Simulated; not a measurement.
# Tl3Ce, a composed functional: a self-consistent calculation at fixed positions

Program: an electronic-structure code (development build), plane waves with its own PAW datasets. The cell is a known structure type with other elements put in, then strained and with its atoms displaced. It was generated, and needn't be a real material.

## Input

Lengths are in Å, energies in eV and positions fractional. Keys for the starting density, mixing and convergence are left out.

```yaml
crystal:
  lattice:
    - [4.783628, -0.097684, -0.011998]
    - [-0.097684, 4.981147, 0.010012]
    - [-0.011998, 0.010012, 4.930107]
  atoms:
    - { symbol: Tl, position: [0.987062, 0.497835, 0.452546] }
    - { symbol: Tl, position: [0.464856, 0.002144, 0.541681] }
    - { symbol: Tl, position: [0.484315, 0.506251, 0.022554] }
    - { symbol: Ce, position: [0.007455, 0.97965, 0.088307] }
kpoints:
  mp_grid: { grid: [4, 4, 4], shift: [0.0, 0.0, 0.0] }
magnetization:
  spin_polarized: false
scf:
  occupations: { method: tetrahedron }
  lower_state_search: "off"
hamiltonian:
  pseudopotentials: { kind: paw }
  xc: { exchange: { rpbe: 0.66, rpw86: 0.34 }, correlation: lyp }
basis:
  ecutwfc: 420
```

## Result

- Free energy: -40997.0825 eV per cell, -10249.2706 eV per atom (its zero depends on the PAW datasets)
- Valence electrons: 51
- k-points at the start of the run: 36
- Spin: not polarised

Electrons near each atom are the smooth valence density's integral over a sphere (radii in Å: Tl 1.40, Ce 1.40). The spheres may overlap, only waves up to 11 Å⁻¹ are summed, and the values aren't ionic charges.

| Atom | Electrons |
|---|---|
| Tl 1 | 11.39 |
| Tl 2 | 11.35 |
| Tl 3 | 11.34 |
| Ce 4 | 9.35 |

Long-wave Fourier components of the smooth valence density, as the integral over the cell of the density times exp(-iG·r), in electrons:

| h k l | d, Å | Re | Im |
|---|---|---|---|
| 0 1 0 | 4.978 | -1.99 | 1.17 |
| 0 0 1 | 4.930 | -2.52 | -6.05 |
| 1 0 0 | 4.781 | -1.76 | -2.72 |
| 1 -1 0 | 3.519 | -2.26 | -2.35 |
| 0 1 1 | 3.510 | -2.83 | 3.70 |
| 0 1 -1 | 3.496 | -3.72 | -1.41 |
| 1 0 -1 | 3.440 | -3.59 | 6.23 |
| 1 0 1 | 3.424 | -2.85 | -6.09 |
| 1 1 0 | 3.381 | -2.23 | -1.45 |
| 1 -1 -1 | 2.873 | 22.4 | 5.01 |
| 1 -1 1 | 2.856 | 22.2 | -0.64 |
| 1 1 -1 | 2.789 | 21.2 | 5.22 |
| 1 1 1 | 2.787 | 22.0 | -0.25 |
| 0 2 0 | 2.489 | 19.3 | 0.36 |

This state isn't known to be the ground state. Spin polarisation was switched off, and a magnetic state may lie much lower.
